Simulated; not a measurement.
# Zr2Ir8Ge2, a composed functional: a self-consistent calculation at fixed positions

Program: an electronic-structure code (development build), plane waves with its own PAW datasets. The cell is a known structure type with other elements put in, at an estimated volume. It was generated, and needn't be a real material.

## Input

Lengths are in Å, energies in eV and positions fractional. Keys for the starting density, mixing and convergence are left out.

```yaml
crystal:
  lattice:
    - [0.0, 5.4904427, 0.0]
    - [5.4904427, 0.0, 0.0]
    - [2.74522135, 2.74522135, -5.95192868]
  atoms:
    - { symbol: Zr, position: [0.5, 0.5, 0.0] }
    - { symbol: Zr, position: [0.25, 0.75, 0.5] }
    - { symbol: Ir, position: [0.2548, 0.3486, 0.8356] }
    - { symbol: Ir, position: [0.0986, 0.1596, 0.3356] }
    - { symbol: Ir, position: [0.9096, 0.8158, 0.8356] }
    - { symbol: Ir, position: [0.5658, 0.5048, 0.3356] }
    - { symbol: Ir, position: [0.4952, 0.9014, 0.6644] }
    - { symbol: Ir, position: [0.6514, 0.0904, 0.1644] }
    - { symbol: Ir, position: [0.8404, 0.4342, 0.6644] }
    - { symbol: Ir, position: [0.1842, 0.7452, 0.1644] }
    - { symbol: Ge, position: [0.0, 0.0, 0.0] }
    - { symbol: Ge, position: [0.75, 0.25, 0.5] }
kpoints:
  mp_grid: { grid: [4, 4, 3], shift: [0.5, 0.5, 0.0] }
magnetization:
  spin_polarized: false
scf:
  occupations: { method: methfessel_paxton, width: 0.043 }
  lower_state_search: "off"
hamiltonian:
  pseudopotentials: { kind: paw }
  xc: { exchange: pbe, correlation: pbe }
basis:
  ecutwfc: 420
```

## Result

- Free energy: -112417.1396 eV per cell, -9368.0950 eV per atom (its zero depends on the PAW datasets)
- Energy extrapolated to zero smearing: -112417.1397 eV per cell
- Valence electrons: 188
- k-points at the start of the run: 24
- Spin: not polarised

Electrons near each atom are the smooth valence density's integral over a sphere (radii in Å: Zr 1.40, Ir 1.40, Ge 1.40). The spheres may overlap, only waves up to 11 Å⁻¹ are summed, and the values aren't ionic charges.

| Atom | Electrons |
|---|---|
| Zr 1 | 11.31 |
| Zr 2 | 11.31 |
| Ir 3 | 16.58 |
| Ir 4 | 16.59 |
| Ir 5 | 16.59 |
| Ir 6 | 16.59 |
| Ir 7 | 16.58 |
| Ir 8 | 16.59 |
| Ir 9 | 16.59 |
| Ir 10 | 16.59 |
| Ge 11 | 16.66 |
| Ge 12 | 16.66 |

Long-wave Fourier components of the smooth valence density, as its integral over the cell times exp(-iG·r), in electrons:

| h k l | d, Å | Re | Im |
|---|---|---|---|
| 0 1 0 | 4.986 | 3.89 | -3.89 |
| 0 1 1 | 4.986 | 3.88 | 3.88 |
| 1 0 0 | 4.986 | 3.89 | 3.89 |
| 1 0 1 | 4.986 | 3.88 | -3.88 |
| 1 1 0 | 3.252 | 31.3 | 0.00 |
| 1 1 2 | 3.252 | 31.3 | 0.00 |
| 1 -1 1 | 3.252 | 31.3 | 0.00 |
| 1 -1 -1 | 3.252 | 31.3 | 0.00 |
| 0 1 -1 | 3.216 | 15.9 | 15.9 |
| 1 0 -1 | 3.216 | 15.9 | -15.9 |
| 0 1 2 | 3.216 | 15.9 | -15.9 |
| 1 0 2 | 3.216 | 15.9 | 15.9 |
| 0 0 2 | 2.976 | -6.19 | 0.00 |
| 0 2 1 | 2.745 | -26.8 | 0.00 |

This state isn't known to be the ground state.
